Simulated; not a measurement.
# O6RhSr2Mo, HSE06: a self-consistent calculation at fixed positions

Program: an electronic-structure code (development build), plane waves with its own PAW datasets. The cell is a known structure type with other elements put in, then strained and with its atoms displaced. It was generated, and needn't be a real material.

## Input

Lengths are in Å, energies in eV and positions fractional. Keys for the starting density, mixing and convergence are left out.

```yaml
crystal:
  lattice:
    - [0.125001, 3.98674, 3.78987]
    - [3.807322, 0.080182, 3.834689]
    - [3.871294, 4.095531, 0.01621]
  atoms:
    - { symbol: O, position: [0.74872, 0.250246, 0.254835] }
    - { symbol: O, position: [0.237492, 0.75088, 0.26086] }
    - { symbol: O, position: [0.257939, 0.762835, 0.727054] }
    - { symbol: O, position: [0.730367, 0.252324, 0.770534] }
    - { symbol: O, position: [0.256878, 0.259158, 0.74206] }
    - { symbol: O, position: [0.757131, 0.764493, 0.21621] }
    - { symbol: Rh, position: [0.488101, 0.511662, 0.539301] }
    - { symbol: Sr, position: [0.239311, 0.279739, 0.236876] }
    - { symbol: Sr, position: [0.730771, 0.778032, 0.752778] }
    - { symbol: Mo, position: [0.006776, 0.97537, 0.01327] }
kpoints:
  mp_grid: { grid: [3, 2, 2], shift: [0, 0, 0] }
magnetization:
  spin_polarized: false
scf:
  occupations: { method: fermi_dirac }
hamiltonian:
  pseudopotentials: { kind: paw }
  xc: hse06
basis:
  ecutwfc: 420
```

## Result

The hybrid ran on the mesh above. Its free energy and density were then corrected to a 4×4×4 mesh, by adding the change that a PBE run showed between the two meshes.

- Free energy: -21862.6278 eV per cell, -2186.2628 eV per atom (its zero depends on the PAW datasets)
- Valence electrons: 87
- k-points at the start of the run: 8
- Spin: not polarised

Electrons near each atom are the smooth valence density's integral over a sphere (radii in Å: O 0.95, Rh 1.40, Sr 1.40, Mo 1.40). The spheres may overlap, only waves up to 11 Å⁻¹ are summed, and the values aren't ionic charges.

| Atom | Electrons |
|---|---|
| O 1 | 5.78 |
| O 2 | 5.79 |
| O 3 | 6.09 |
| O 4 | 5.82 |
| O 5 | 5.84 |
| O 6 | 5.91 |
| Rh 7 | 17.86 |
| Sr 8 | 8.09 |
| Sr 9 | 8.09 |
| Mo 10 | 13.90 |

Long-wave Fourier components of the smooth valence density, as its integral over the cell times exp(-iG·r), in electrons:

| h k l | d, Å | Re | Im |
|---|---|---|---|
| 1 1 1 | 4.538 | -3.77 | 3.45 |
| 0 0 1 | 4.509 | -1.87 | 2.47 |
| 0 1 0 | 4.417 | -2.82 | 2.35 |
| 1 0 0 | 4.347 | -4.04 | -1.42 |
| 1 0 1 | 3.997 | 19.9 | -3.71 |
| 1 1 0 | 3.804 | 20.1 | 3.61 |
| 0 1 1 | 3.773 | 19.2 | -2.12 |
| 1 1 2 | 2.813 | 15.6 | -3.61 |
| 0 1 -1 | 2.767 | 16.1 | 1.74 |
| 2 1 1 | 2.745 | 16.3 | -2.20 |
| 1 2 1 | 2.701 | 15.2 | -2.91 |
| 1 -1 0 | 2.679 | 15.3 | 1.40 |
| 1 0 -1 | 2.657 | 15.2 | 7.50 |
| 1 0 2 | 2.421 | -2.86 | 2.37 |

This state isn't known to be the ground state.
